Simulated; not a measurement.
# Ni2Sr4O8, a composed functional: a self-consistent calculation at fixed positions

Program: an electronic-structure code (development build), plane waves with its own PAW datasets. The cell is a known structure type with other elements put in, at an estimated volume. It was generated, and needn't be a real material.

## Input

Lengths are in Å, energies in eV and positions fractional. Keys for the starting density, mixing and convergence are left out.

```yaml
crystal:
  lattice:
    - [0.0, 5.83981778, 0.0]
    - [5.92912979, -2.91990939, 0.0]
    - [3.14382127, 0.0, -6.52072692]
  atoms:
    - { symbol: Ni, position: [0.17558, 0.35116, 0.77329] }
    - { symbol: Ni, position: [0.82442, 0.64884, 0.22671] }
    - { symbol: Sr, position: [0.8453, 0.6906, 0.745] }
    - { symbol: Sr, position: [0.1547, 0.3094, 0.255] }
    - { symbol: Sr, position: [0.5094, 0.0188, 0.7648] }
    - { symbol: Sr, position: [0.4906, 0.9812, 0.2352] }
    - { symbol: O, position: [0.3333, 0.6666, 0.6176] }
    - { symbol: O, position: [0.6667, 0.3334, 0.3824] }
    - { symbol: O, position: [0.0878, 0.1756, 0.6382] }
    - { symbol: O, position: [0.9122, 0.8244, 0.3618] }
    - { symbol: O, position: [0.3764, 0.286, 0.9215] }
    - { symbol: O, position: [0.0904, 0.714, 0.0785] }
    - { symbol: O, position: [0.6236, 0.714, 0.0785] }
    - { symbol: O, position: [0.9096, 0.286, 0.9215] }
kpoints:
  mp_grid: { grid: [4, 4, 3], shift: [0.0, 0.5, 0.5] }
magnetization:
  spin_polarized: false
scf:
  occupations: { method: fermi_dirac, width: 0.0189 }
  lower_state_search: "off"
hamiltonian:
  pseudopotentials: { kind: paw }
  xc: { exchange: { b88: 0.4, pbe: 0.6 }, correlation: lda }
basis:
  ecutwfc: 420
```

## Result

- Free energy: -30727.8214 eV per cell, -2194.8444 eV per atom (its zero depends on the PAW datasets)
- Energy extrapolated to zero smearing: -30727.8097 eV per cell
- Valence electrons: 124
- k-points at the start of the run: 16
- Spin: not polarised

Electrons near each atom are the smooth valence density's integral over a sphere (radii in Å: Ni 1.38, Sr 1.40, O 0.95). The spheres may overlap, only waves up to 11 Å⁻¹ are summed, and the values aren't ionic charges.

| Atom | Electrons |
|---|---|
| Ni 1 | 20.08 |
| Ni 2 | 20.08 |
| Sr 3 | 7.99 |
| Sr 4 | 7.99 |
| Sr 5 | 8.01 |
| Sr 6 | 8.01 |
| O 7 | 5.67 |
| O 8 | 5.67 |
| O 9 | 5.69 |
| O 10 | 5.69 |
| O 11 | 5.72 |
| O 12 | 5.72 |
| O 13 | 5.72 |
| O 14 | 5.72 |

Long-wave Fourier components of the smooth valence density, as its integral over the cell times exp(-iG·r), in electrons:

| h k l | d, Å | Re | Im |
|---|---|---|---|
| 0 0 1 | 6.521 | 10.2 | 0.00 |
| 0 1 1 | 5.452 | 20.3 | 0.00 |
| 0 1 0 | 5.341 | -15.4 | 0.00 |
| 1 -1 0 | 5.124 | 13.5 | 0.00 |
| 1 0 0 | 5.124 | 13.5 | 0.00 |
| 1 0 1 | 4.511 | 26.8 | 0.00 |
| 1 -1 -1 | 4.511 | 26.8 | 0.00 |
| 1 -1 1 | 3.674 | -26.2 | 0.00 |
| 1 0 -1 | 3.674 | -26.2 | 0.00 |
| 0 1 2 | 3.552 | 29.4 | 0.00 |
| 0 1 -1 | 3.460 | -28.3 | 0.00 |
| 0 0 2 | 3.260 | -36.6 | 0.00 |
| 1 -2 -1 | 3.256 | -13.7 | 0.00 |
| 1 1 1 | 3.256 | -13.7 | 0.00 |

This state isn't known to be the ground state.
